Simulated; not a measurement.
# F6La2Br2Pd2, r2SCAN: a self-consistent calculation at fixed positions

Program: an electronic-structure code (development build), plane waves with its own PAW datasets. The cell is a stack of two films. It was generated, and needn't be a real material.

## Input

Lengths are in Å, energies in eV and positions fractional. Keys for the starting density, mixing and convergence are left out.

```yaml
crystal:
  lattice:
    - [3.855584, -0.015853, 0.04008]
    - [0.842154, -3.391944, 0.020788]
    - [0.147165, -0.050237, 14.130828]
  atoms:
    - { symbol: F, position: [0.089483, 0.807406, 0.209196] }
    - { symbol: F, position: [0.570078, 0.574186, 0.450245] }
    - { symbol: F, position: [0.829962, 0.443387, 0.089043] }
    - { symbol: F, position: [0.334997, 0.186671, 0.329515] }
    - { symbol: La, position: [0.448233, 0.11865, 0.148529] }
    - { symbol: La, position: [0.949567, 0.876612, 0.389543] }
    - { symbol: F, position: [0.21222, 0.754197, 0.029944] }
    - { symbol: F, position: [0.70012, 0.501603, 0.2723] }
    - { symbol: Br, position: [0.494493, 0.774532, 0.69492] }
    - { symbol: Br, position: [0.501273, 0.768079, 0.932236] }
    - { symbol: Pd, position: [0.980245, 0.263077, 0.575553] }
    - { symbol: Pd, position: [0.992839, 0.259747, 0.814408] }
kpoints:
  mp_grid: { grid: [5, 5, 2], shift: [0.0, 0.5, 0.0] }
magnetization:
  spin_polarized: false
scf:
  occupations: { method: methfessel_paxton, width: 0.0554 }
  lower_state_search: "off"
hamiltonian:
  pseudopotentials: { kind: paw }
  xc: r2scan
basis:
  ecutwfc: 500
```

## Result

- Free energy: -36954.5502 eV per cell, -3079.5459 eV per atom (its zero depends on the PAW datasets)
- Energy extrapolated to zero smearing: -36954.5505 eV per cell
- Valence electrons: 114
- k-points at the start of the run: 26
- Spin: not polarised

Electrons near each atom are the smooth valence density's integral over a sphere (radii in Å: F 0.96, La 1.40, Br 1.40, Pd 1.40). The spheres may overlap, only waves up to 11 Å⁻¹ are summed, and the values aren't ionic charges.

| Atom | Electrons |
|---|---|
| F 1 | 6.84 |
| F 2 | 6.79 |
| F 3 | 6.80 |
| F 4 | 6.83 |
| La 5 | 8.28 |
| La 6 | 8.30 |
| F 7 | 6.84 |
| F 8 | 6.79 |
| Br 9 | 6.06 |
| Br 10 | 6.51 |
| Pd 11 | 17.07 |
| Pd 12 | 16.97 |

Long-wave Fourier components of the smooth valence density, as its integral over the cell times exp(-iG·r), in electrons:

| h k l | d, Å | Re | Im |
|---|---|---|---|
| 0 0 1 | 14.128 | -3.16 | -8.31 |
| 0 0 2 | 7.064 | -4.82 | -0.96 |
| 0 0 3 | 4.709 | -8.29 | -0.46 |
| 1 0 0 | 3.738 | 18.2 | 1.65 |
| 1 0 1 | 3.630 | -4.45 | 7.32 |
| 1 0 -1 | 3.597 | -2.51 | -19.3 |
| 0 0 4 | 3.532 | -5.55 | -20.1 |
| 0 1 0 | 3.388 | -5.93 | -12.1 |
| 1 0 2 | 3.329 | -1.35 | -3.63 |
| 0 1 1 | 3.300 | 14.6 | 9.71 |
| 0 1 -1 | 3.290 | -12.8 | 8.05 |
| 1 0 -2 | 3.279 | -1.62 | 4.80 |
| 0 1 2 | 3.063 | -5.38 | 7.92 |
| 0 1 -2 | 3.047 | -2.99 | 5.38 |

This state isn't known to be the ground state.
